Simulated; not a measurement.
# YbPt5, r2SCAN: a self-consistent calculation at fixed positions

Program: an electronic-structure code (development build), plane waves with its own PAW datasets. The cell is a known structure type with other elements put in, at an estimated volume. It was generated, and needn't be a real material.

## Input

Lengths are in Å, energies in eV and positions fractional. Keys for the starting density, mixing and convergence are left out.

```yaml
crystal:
  lattice:
    - [2.64657008, 4.58398924, 0.0]
    - [-2.64657008, 4.58398924, 0.0]
    - [0.0, 0.0, 4.34001817]
  atoms:
    - { symbol: Yb, position: [0.0, 0.0, 0.0] }
    - { symbol: Pt, position: [0.5, 0.5, 0.5] }
    - { symbol: Pt, position: [0.5, 0.0, 0.5] }
    - { symbol: Pt, position: [0.0, 0.5, 0.5] }
    - { symbol: Pt, position: [0.3333, 0.3334, 0.0] }
    - { symbol: Pt, position: [0.6666, 0.6667, 0.0] }
kpoints:
  mp_grid: { grid: [4, 4, 4], shift: [0.0, 0.0, 0.5] }
magnetization:
  spin_polarized: false
scf:
  occupations: { method: fermi_dirac, width: 0.0184 }
  lower_state_search: standard
hamiltonian:
  pseudopotentials: { kind: paw }
  xc: r2scan
basis:
  ecutwfc: 500
```

## Result

- Free energy: -76493.6180 eV per cell, -12748.9363 eV per atom (its zero depends on the PAW datasets)
- Energy extrapolated to zero smearing: -76493.6110 eV per cell
- Valence electrons: 114
- k-points at the start of the run: 14
- Spin: not polarised

Electrons near each atom are the smooth valence density's integral over a sphere (radii in Å: Yb 1.40, Pt 1.40). The spheres may overlap, only waves up to 11 Å⁻¹ are summed, and the values aren't ionic charges.

| Atom | Electrons |
|---|---|
| Yb 1 | 21.96 |
| Pt 2 | 17.25 |
| Pt 3 | 17.25 |
| Pt 4 | 17.25 |
| Pt 5 | 17.21 |
| Pt 6 | 17.21 |

Long-wave Fourier components of the smooth valence density, as the integral over the cell of the density times exp(-iG·r), in electrons:

| h k l | d, Å | Re | Im |
|---|---|---|---|
| 0 1 0 | 4.584 | -8.84 | 0.00 |
| 1 0 0 | 4.584 | -8.84 | 0.00 |
| 1 1 0 | 4.584 | -8.83 | 0.00 |
| 0 0 1 | 4.340 | 5.61 | 0.00 |
| 0 1 1 | 3.152 | 16.8 | 0.00 |
| 0 1 -1 | 3.152 | 16.8 | 0.00 |
| 1 0 1 | 3.152 | 16.8 | 0.00 |
| 1 0 -1 | 3.152 | 16.8 | 0.00 |
| 1 1 1 | 3.152 | 16.8 | 0.00 |
| 1 1 -1 | 3.152 | 16.8 | 0.00 |
| 1 -1 0 | 2.647 | 24.5 | 0.01 |
| 1 2 0 | 2.647 | 24.5 | -0.01 |
| 2 1 0 | 2.647 | 24.5 | 0.01 |
| 0 2 0 | 2.292 | 29.3 | 0.01 |

This state isn't known to be the ground state.
